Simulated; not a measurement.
# Au4Cs2Ag, r2SCAN: a self-consistent calculation at fixed positions

Program: an electronic-structure code (development build), plane waves with its own PAW datasets. The cell is a known structure type with other elements put in, at an estimated volume. It was generated, and needn't be a real material.

## Input

Lengths are in Å, energies in eV and positions fractional. Keys for the starting density, mixing and convergence are left out.

```yaml
crystal:
  lattice:
    - [0.0, 4.945955, 0.0]
    - [4.945955, 0.0, 0.0]
    - [2.472977, 2.472977, -7.661317]
  atoms:
    - { symbol: Au, position: [0.15, 0.15, 0.7] }
    - { symbol: Au, position: [0.85, 0.85, 0.3] }
    - { symbol: Cs, position: [0.36, 0.36, 0.28] }
    - { symbol: Cs, position: [0.64, 0.64, 0.72] }
    - { symbol: Au, position: [0.5, 0.0, 0.0] }
    - { symbol: Au, position: [0.0, 0.5, 0.0] }
    - { symbol: Ag, position: [0.0, 0.0, 0.0] }
kpoints:
  mp_grid: { grid: [4, 4, 3], shift: [0.5, 0.5, 0.5] }
magnetization:
  spin_polarized: false
scf:
  occupations: { method: fermi_dirac }
  lower_state_search: "off"
hamiltonian:
  pseudopotentials: { kind: paw }
  xc: r2scan
basis:
  ecutwfc: 500
```

## Result

- Free energy: -71626.6651 eV per cell, -10232.3807 eV per atom (its zero depends on the PAW datasets)
- Energy extrapolated to zero smearing: -71626.6023 eV per cell
- Valence electrons: 113
- k-points at the start of the run: 16
- Spin: not polarised

Electrons near each atom are the smooth valence density's integral over a sphere (radii in Å: Au 1.40, Cs 1.40, Ag 1.40). The spheres may overlap, only waves up to 11 Å⁻¹ are summed, and the values aren't ionic charges.

| Atom | Electrons |
|---|---|
| Au 1 | 18.00 |
| Au 2 | 18.00 |
| Cs 3 | 6.73 |
| Cs 4 | 6.73 |
| Au 5 | 18.01 |
| Au 6 | 18.01 |
| Ag 7 | 19.00 |

Long-wave Fourier components of the smooth valence density, as its integral over the cell times exp(-iG·r), in electrons:

| h k l | d, Å | Re | Im |
|---|---|---|---|
| 0 0 1 | 7.661 | 39.2 | 0.00 |
| 0 1 0 | 4.707 | 27.0 | 0.00 |
| 0 1 1 | 4.707 | 27.0 | 0.00 |
| 1 0 0 | 4.707 | 27.0 | 0.00 |
| 1 0 1 | 4.707 | 27.0 | 0.00 |
| 0 0 2 | 3.831 | 11.6 | 0.00 |
| 0 1 2 | 3.553 | -4.56 | 0.00 |
| 1 0 2 | 3.553 | -4.56 | 0.00 |
| 0 1 -1 | 3.553 | -4.56 | 0.00 |
| 1 0 -1 | 3.553 | -4.56 | 0.00 |
| 1 1 1 | 3.497 | 21.7 | 0.00 |
| 1 -1 0 | 3.497 | 21.7 | 0.00 |
| 1 1 0 | 3.182 | -20.6 | 0.00 |
| 1 -1 1 | 3.182 | -20.6 | 0.00 |

This state isn't known to be the ground state.
